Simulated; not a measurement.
# O2PbSLa2Cu2, PBE with spin-orbit coupling: a self-consistent calculation at fixed positions

Program: an electronic-structure code (development build), plane waves with its own PAW datasets. The cell is a crystal's, with a point defect. It was generated, and needn't be a real material.

## Input

Lengths are in Å, energies in eV and positions fractional. Keys for the starting density, mixing and convergence are left out.

```yaml
crystal:
  lattice:
    - [3.981869, 0.072966, 0.01828]
    - [0.072966, 4.047282, 0.022296]
    - [0.038961, 0.04752, 8.346646]
  atoms:
    - { symbol: O, position: [0.269358, 0.746312, 0.995392] }
    - { symbol: O, position: [0.783496, 0.208053, 0.97964] }
    - { symbol: Pb, position: [0.261871, 0.259832, 0.646834] }
    - { symbol: S, position: [0.733745, 0.713807, 0.340008] }
    - { symbol: La, position: [0.216055, 0.189198, 0.132987] }
    - { symbol: La, position: [0.785919, 0.747915, 0.831124] }
    - { symbol: Cu, position: [0.238203, 0.740679, 0.503277], spin: 1, spin_axis: [0.00467, 0.00569, 0.99997] }
    - { symbol: Cu, position: [0.709678, 0.290723, 0.481931], spin: 1, spin_axis: [0.00467, 0.00569, 0.99997] }
kpoints:
  mp_grid: { grid: [5, 5, 2], shift: [0.5, 0.5, 0.5] }
magnetization:
  noncollinear: true
  spin_orbit: true
scf:
  occupations: { method: fermi_dirac, width: 0.1378 }
hamiltonian:
  pseudopotentials: { kind: paw_fr }
  xc: pbe
basis:
  ecutwfc: 420
```

## Result

- Free energy: -39749.7942 eV per cell, -4968.7243 eV per atom (its zero depends on the PAW datasets)
- Energy extrapolated to zero smearing: -39749.7218 eV per cell
- Valence electrons: 92
- k-points at the start of the run: 50
- Spin: spinor wavefunctions, with every site's spin moment under 0.01 μB

Electrons near each atom are the smooth valence density's integral over a sphere (radii in Å: O 0.95, Pb 1.40, S 1.32, La 1.40, Cu 1.40). The spheres may overlap, only waves up to 11 Å⁻¹ are summed, and the values aren't ionic charges.

| Atom | Electrons |
|---|---|
| O 1 | 5.73 |
| O 2 | 5.75 |
| Pb 3 | 12.69 |
| S 4 | 5.56 |
| La 5 | 8.42 |
| La 6 | 8.39 |
| Cu 7 | 19.01 |
| Cu 8 | 19.16 |

Long-wave Fourier components of the smooth valence density, as its integral over the cell times exp(-iG·r), in electrons:

| h k l | d, Å | Re | Im |
|---|---|---|---|
| 0 0 1 | 8.346 | -24.4 | 6.11 |
| 0 0 2 | 4.173 | 34.4 | -2.30 |
| 0 1 0 | 4.045 | -3.11 | -4.79 |
| 1 0 0 | 3.980 | -0.90 | -6.38 |
| 0 1 1 | 3.656 | 8.19 | 1.78 |
| 0 1 -1 | 3.624 | 8.04 | 3.24 |
| 1 0 1 | 3.605 | 8.29 | 3.61 |
| 1 0 -1 | 3.580 | 1.89 | 2.44 |
| 0 1 2 | 2.921 | -14.6 | -1.71 |
| 1 0 2 | 2.893 | -23.0 | -2.05 |
| 1 1 0 | 2.890 | 21.0 | 0.49 |
| 0 1 -2 | 2.889 | 8.18 | 2.37 |
| 1 0 -2 | 2.867 | 18.0 | -1.17 |
| 1 -1 0 | 2.787 | -18.3 | -6.31 |

This state isn't known to be the ground state.
